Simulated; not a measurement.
# As8, r2SCAN: a self-consistent calculation at fixed positions

Program: an electronic-structure code (development build), plane waves with its own PAW datasets. The cell is strained, with displaced atoms. It was generated, and needn't be a real material.

## Input

Lengths are in Å, energies in eV and positions fractional. Keys for the starting density, mixing and convergence are left out.

```yaml
crystal:
  lattice:
    - [5.641532, 3.233392, -0.117267]
    - [-3.70537, 2.184757, -3.405222]
    - [-0.035405, 4.24696, 3.367101]
  atoms:
    - { symbol: As, position: [0.289191, 0.435025, 0.075534] }
    - { symbol: As, position: [0.279147, 0.879334, 0.594377] }
    - { symbol: As, position: [0.766423, 0.145345, 0.830472] }
    - { symbol: As, position: [0.753386, 0.657398, 0.345517] }
    - { symbol: As, position: [0.255818, 0.335885, 0.660326] }
    - { symbol: As, position: [0.207147, 0.849172, 0.16927] }
    - { symbol: As, position: [0.715381, 0.082346, 0.410052] }
    - { symbol: As, position: [0.749053, 0.615224, 0.902293] }
kpoints:
  mp_grid: { grid: [3, 4, 4], shift: [0.5, 0.0, 0.0] }
magnetization:
  spin_polarized: false
scf:
  occupations: { method: gaussian, width: 0.016 }
  lower_state_search: "off"
hamiltonian:
  pseudopotentials: { kind: paw }
  xc: r2scan
basis:
  ecutwfc: 500
```

## Result

- Free energy: -38915.8695 eV per cell, -4864.4837 eV per atom (its zero depends on the PAW datasets)
- Energy extrapolated to zero smearing: -38915.8693 eV per cell
- Valence electrons: 120
- k-points at the start of the run: 26
- Spin: not polarised

Electrons near each atom are the smooth valence density's integral over a sphere (radii in Å: As 1.40). The spheres may overlap, only waves up to 11 Å⁻¹ are summed, and the values aren't ionic charges.

| Atom | Electrons |
|---|---|
| As 1 | 14.12 |
| As 2 | 14.08 |
| As 3 | 13.98 |
| As 4 | 14.15 |
| As 5 | 14.06 |
| As 6 | 14.05 |
| As 7 | 14.18 |
| As 8 | 14.05 |

Long-wave Fourier components of the smooth valence density, as its integral over the cell times exp(-iG·r), in electrons:

| h k l | d, Å | Re | Im |
|---|---|---|---|
| 1 0 0 | 5.585 | -3.84 | 0.69 |
| 0 1 0 | 5.065 | 0.75 | 5.77 |
| 0 0 1 | 5.012 | -1.20 | 2.07 |
| 1 -1 0 | 4.754 | 1.81 | 0.36 |
| 1 0 1 | 4.710 | 3.81 | -1.74 |
| 1 -1 1 | 3.960 | 1.06 | -0.40 |
| 0 1 1 | 3.720 | 0.05 | 0.06 |
| 0 1 -1 | 3.423 | -34.6 | 0.66 |
| 1 1 0 | 3.197 | 1.25 | 5.67 |
| 1 0 -1 | 3.183 | 2.97 | -0.05 |
| 1 -1 -1 | 3.096 | 14.1 | -0.13 |
| 1 1 1 | 3.096 | 6.31 | 0.02 |
| 2 -1 1 | 3.066 | 12.9 | -0.65 |
| 2 -1 0 | 2.966 | -2.91 | -3.58 |

This state isn't known to be the ground state.
